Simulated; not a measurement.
# HoH2, r2SCAN: a self-consistent calculation at fixed positions

Program: an electronic-structure code (development build), plane waves with its own PAW datasets. The cell matches entry 9009018 of the Crystallography Open Database, at 1.007 times its volume per atom.

## Input

Lengths are in Å, energies in eV and positions fractional. Keys for the starting density, mixing and convergence are left out.

```yaml
crystal:
  lattice:
    - [0.0, 2.588328, 2.588328]
    - [2.588328, 0.0, 2.588328]
    - [2.588328, 2.588328, 0.0]
  atoms:
    - { symbol: Ho, position: [0.0, 0.0, 0.0] }
    - { symbol: H, position: [0.25, 0.25, 0.25] }
    - { symbol: H, position: [0.75, 0.75, 0.75] }
kpoints:
  mp_grid: { grid: [6, 6, 6], shift: [0.0, 0.0, 0.0] }
magnetization:
  spin_polarized: false
scf:
  occupations: { method: fermi_dirac }
  lower_state_search: standard
hamiltonian:
  pseudopotentials: { kind: paw }
  xc: r2scan
basis:
  ecutwfc: 500
```

## Result

- Free energy: -11362.0867 eV per cell, -3787.3622 eV per atom (its zero depends on the PAW datasets)
- Energy extrapolated to zero smearing: -11361.9034 eV per cell
- Valence electrons: 23
- k-points at the start of the run: 112 (the crystal's symmetry wasn't imposed)
- Spin: not polarised

Electrons near each atom are the smooth valence density's integral over a sphere (radii in Å: Ho 1.40, H 0.66). The spheres may overlap, only waves up to 11 Å⁻¹ are summed, and the values aren't ionic charges.

| Atom | Electrons |
|---|---|
| Ho 1 | 18.93 |
| H 2 | 0.71 |
| H 3 | 0.71 |

Long-wave Fourier components of the smooth valence density, as its integral over the cell times exp(-iG·r), in electrons:

| h k l | d, Å | Re | Im |
|---|---|---|---|
| 0 0 1 | 2.989 | 13.5 | 0.00 |
| 0 1 0 | 2.989 | 13.5 | 0.00 |
| 1 0 0 | 2.989 | 13.5 | 0.00 |
| 1 1 1 | 2.989 | 13.5 | 0.00 |
| 0 1 1 | 2.588 | 10.8 | 0.00 |
| 1 0 1 | 2.588 | 10.8 | 0.00 |
| 1 1 0 | 2.588 | 10.8 | 0.00 |
| 0 1 -1 | 1.830 | 9.26 | 0.00 |
| 1 0 -1 | 1.830 | 9.27 | 0.00 |
| 1 1 2 | 1.830 | 9.27 | 0.00 |
| 1 2 1 | 1.830 | 9.26 | 0.00 |
| 1 -1 0 | 1.830 | 9.26 | 0.00 |
| 2 1 1 | 1.830 | 9.27 | 0.00 |
| 0 1 2 | 1.561 | 6.48 | 0.00 |

This state isn't known to be the ground state.
